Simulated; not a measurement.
# Fe2Ti2O6, PBE +U: a self-consistent calculation at fixed positions

Program: an electronic-structure code (development build), plane waves with its own PAW datasets. The cell matches entry 9000911 of the Crystallography Open Database, at 1.014 times its volume per atom.

## Input

Lengths are in Å, energies in eV and positions fractional. Keys for the starting density, mixing and convergence are left out.

```yaml
crystal:
  lattice:
    - [2.55583056, 1.47561057, 4.71878171]
    - [-2.55583056, 1.47561057, 4.71878171]
    - [0.0, -2.95122114, 4.71878171]
  atoms:
    - { symbol: Fe, position: [0.35542, 0.35542, 0.35542] }
    - { symbol: Fe, position: [0.64458, 0.64458, 0.64458] }
    - { symbol: Ti, position: [0.14645, 0.14645, 0.14645] }
    - { symbol: Ti, position: [0.85355, 0.85355, 0.85355] }
    - { symbol: O, position: [0.5623, 0.95085, 0.2214] }
    - { symbol: O, position: [0.2214, 0.5623, 0.95085] }
    - { symbol: O, position: [0.95085, 0.2214, 0.5623] }
    - { symbol: O, position: [0.4377, 0.04915, 0.7786] }
    - { symbol: O, position: [0.7786, 0.4377, 0.04915] }
    - { symbol: O, position: [0.04915, 0.7786, 0.4377] }
kpoints:
  mp_grid: { grid: [4, 4, 4], shift: [0.0, 0.0, 0.0] }
magnetization:
  spin_polarized: true
scf:
  occupations: { method: fermi_dirac }
hamiltonian:
  pseudopotentials: { kind: paw }
  xc: pbe
  hubbard:
    projectors: all-electron-ortho-atomic
    sites:
      - { species: Fe, l: d, u_eff: 3.95 }
      - { species: Ti, l: d, u_eff: 2.16 }
basis:
  ecutwfc: 420
```

## Result

- Free energy: -17366.2756 eV per cell, -1736.6276 eV per atom (its zero depends on the PAW datasets)
- Energy extrapolated to zero smearing: -17366.2755 eV per cell
- Valence electrons: 92
- k-points at the start of the run: 36 (the crystal's symmetry wasn't imposed)
- Spin: collinear
- Total spin moment of the cell: about 0.0 μB

Electrons near each atom are the smooth valence density's integral over a sphere (radii in Å: Fe 1.40, Ti 1.40, O 0.95). The spheres may overlap, only waves up to 11 Å⁻¹ are summed, and the values aren't ionic charges. The spin moments are the program's own, from other spheres that don't overlap.

| Atom | Electrons | Spin moment, μB |
|---|---|---|
| Fe 1 | 15.36 | 3.40 |
| Fe 2 | 15.35 | -3.40 |
| Ti 3 | 11.94 | -0.01 |
| Ti 4 | 11.94 | 0.01 |
| O 5 | 5.76 | -0.01 |
| O 6 | 5.76 | 0.00 |
| O 7 | 5.76 | 0.00 |
| O 8 | 5.76 | 0.00 |
| O 9 | 5.76 | 0.00 |
| O 10 | 5.76 | 0.00 |

Long-wave Fourier components of the smooth valence density, as its integral over the cell times exp(-iG·r), in electrons:

| h k l | d, Å | Re | Im |
|---|---|---|---|
| 1 1 1 | 4.719 | 4.36 | 0.00 |
| 0 0 1 | 4.225 | -3.18 | 0.00 |
| 0 1 0 | 4.225 | -3.19 | 0.00 |
| 1 0 0 | 4.225 | -3.21 | 0.00 |
| 1 1 0 | 3.753 | -13.7 | 0.00 |
| 0 1 1 | 3.753 | -13.7 | 0.00 |
| 1 0 1 | 3.753 | -13.7 | 0.00 |
| 1 1 2 | 2.764 | -28.1 | 0.00 |
| 1 2 1 | 2.764 | -28.0 | 0.00 |
| 2 1 1 | 2.764 | -28.3 | 0.00 |
| 0 1 -1 | 2.556 | 21.4 | 0.00 |
| 1 0 -1 | 2.556 | 21.4 | 0.00 |
| 1 -1 0 | 2.556 | 21.5 | 0.00 |
| 2 2 1 | 2.385 | 0.91 | 0.00 |

This state isn't known to be the ground state.
